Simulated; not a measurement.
# Rb4Se2, PBE0: a self-consistent calculation at fixed positions

Program: an electronic-structure code (development build), plane waves with its own PAW datasets. The cell is a known structure type with other elements put in, then strained and with its atoms displaced. It was generated, and needn't be a real material.

## Input

Lengths are in Å, energies in eV and positions fractional. Keys for the starting density, mixing and convergence are left out.

```yaml
crystal:
  lattice:
    - [2.878015, 4.640061, 0.147257]
    - [-2.879832, 4.64111, -0.001054]
    - [0.190186, 0.108244, 7.093385]
  atoms:
    - { symbol: Rb, position: [0.96306, 0.031975, 0.002821] }
    - { symbol: Rb, position: [0.992613, 0.005907, 0.507003] }
    - { symbol: Rb, position: [0.375239, 0.322694, 0.767719] }
    - { symbol: Rb, position: [0.714142, 0.657789, 0.244953] }
    - { symbol: Se, position: [0.320908, 0.336508, 0.241746] }
    - { symbol: Se, position: [0.65591, 0.668976, 0.723745] }
kpoints:
  mp_grid: { grid: [2, 2, 2], shift: [0, 0, 0] }
magnetization:
  spin_polarized: false
scf:
  occupations: { method: fermi_dirac }
hamiltonian:
  pseudopotentials: { kind: paw }
  xc: pbe0
basis:
  ecutwfc: 420
```

## Result

The hybrid ran on the mesh above. Its free energy and density were then corrected to a 4×4×3 mesh, by adding the change that a PBE run showed between the two meshes.

- Free energy: -24025.2600 eV per cell, -4004.2100 eV per atom (its zero depends on the PAW datasets)
- Valence electrons: 68
- k-points at the start of the run: 8
- Spin: not polarised

Electrons near each atom are the smooth valence density's integral over a sphere (radii in Å: Rb 1.40, Se 1.40). The spheres may overlap, only waves up to 11 Å⁻¹ are summed, and the values aren't ionic charges.

| Atom | Electrons |
|---|---|
| Rb 1 | 7.48 |
| Rb 2 | 7.48 |
| Rb 3 | 7.53 |
| Rb 4 | 7.52 |
| Se 5 | 15.06 |
| Se 6 | 15.07 |

Long-wave Fourier components of the smooth valence density, as the integral over the cell of the density times exp(-iG·r), in electrons:

| h k l | d, Å | Re | Im |
|---|---|---|---|
| 0 0 1 | 7.084 | -0.63 | -0.03 |
| 0 1 0 | 4.892 | -7.80 | -1.65 |
| 1 0 0 | 4.885 | -7.28 | 2.46 |
| 1 1 0 | 4.639 | -7.81 | 0.89 |
| 1 0 1 | 4.141 | -12.7 | -5.80 |
| 0 1 -1 | 4.080 | 12.8 | -5.00 |
| 0 1 1 | 3.973 | -12.3 | -2.51 |
| 1 1 1 | 3.937 | 13.1 | 6.50 |
| 1 0 -1 | 3.912 | 13.0 | 2.40 |
| 1 1 -1 | 3.827 | -12.5 | -0.48 |
| 0 0 2 | 3.542 | -23.4 | -5.04 |
| 1 0 2 | 2.954 | 24.9 | 2.52 |
| 0 1 -2 | 2.908 | 19.2 | -2.04 |
| 1 -1 0 | 2.876 | 36.0 | 1.26 |

This state isn't known to be the ground state.
